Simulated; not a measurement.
# W2O2S2, PBE with spin-orbit coupling: a self-consistent calculation at fixed positions

Program: an electronic-structure code (development build), plane waves with its own PAW datasets. The cell is a known structure type with other elements put in, at an estimated volume. It was generated, and needn't be a real material.

## Input

Lengths are in Å, energies in eV and positions fractional. Keys for the starting density, mixing and convergence are left out.

```yaml
crystal:
  lattice:
    - [3.591711, 0.0, 0.0]
    - [0.0, 3.591711, 0.0]
    - [0.0, 0.0, 6.256288]
  atoms:
    - { symbol: W, position: [0.0, 0.5, 0.2] }
    - { symbol: W, position: [0.5, 0.0, 0.8] }
    - { symbol: O, position: [0.0, 0.0, 0.0] }
    - { symbol: O, position: [0.5, 0.5, 0.0] }
    - { symbol: S, position: [0.0, 0.5, 0.638] }
    - { symbol: S, position: [0.5, 0.0, 0.362] }
kpoints:
  mp_grid: { grid: [5, 5, 3], shift: [0.5, 0.5, 0.0] }
magnetization:
  noncollinear: true
  spin_orbit: true
scf:
  occupations: { method: fermi_dirac }
hamiltonian:
  pseudopotentials: { kind: paw_fr }
  xc: pbe
basis:
  ecutwfc: 420
```

## Result

- Free energy: -23755.7220 eV per cell, -3959.2870 eV per atom (its zero depends on the PAW datasets)
- Energy extrapolated to zero smearing: -23755.6183 eV per cell
- Valence electrons: 52
- k-points at the start of the run: 12
- Spin: spinor wavefunctions, with every site's spin moment under 0.01 μB

Electrons near each atom are the smooth valence density's integral over a sphere (radii in Å: W 1.40, O 0.95, S 1.32). The spheres may overlap, only waves up to 11 Å⁻¹ are summed, and the values aren't ionic charges.

| Atom | Electrons |
|---|---|
| W 1 | 12.21 |
| W 2 | 12.21 |
| O 3 | 5.70 |
| O 4 | 5.70 |
| S 5 | 5.35 |
| S 6 | 5.35 |

Long-wave Fourier components of the smooth valence density, as its integral over the cell times exp(-iG·r), in electrons:

| h k l | d, Å | Re | Im |
|---|---|---|---|
| 0 0 1 | 6.256 | 12.0 | 0.00 |
| 0 0 2 | 3.128 | -4.14 | 0.00 |
| 0 1 1 | 3.115 | 0.00 | 10.1 |
| 0 1 -1 | 3.115 | 0.00 | -10.1 |
| 1 0 1 | 3.115 | 0.00 | -10.1 |
| 1 0 -1 | 3.115 | 0.00 | 10.1 |
| 1 1 0 | 2.540 | -7.64 | 0.00 |
| 1 -1 0 | 2.540 | -7.64 | 0.00 |
| 0 1 2 | 2.359 | 0.00 | 9.16 |
| 0 1 -2 | 2.359 | 0.00 | -9.16 |
| 1 0 2 | 2.359 | 0.00 | -9.16 |
| 1 0 -2 | 2.359 | 0.00 | 9.16 |
| 1 1 1 | 2.353 | 5.98 | 0.00 |
| 1 1 -1 | 2.353 | 5.98 | 0.00 |

This state isn't known to be the ground state.
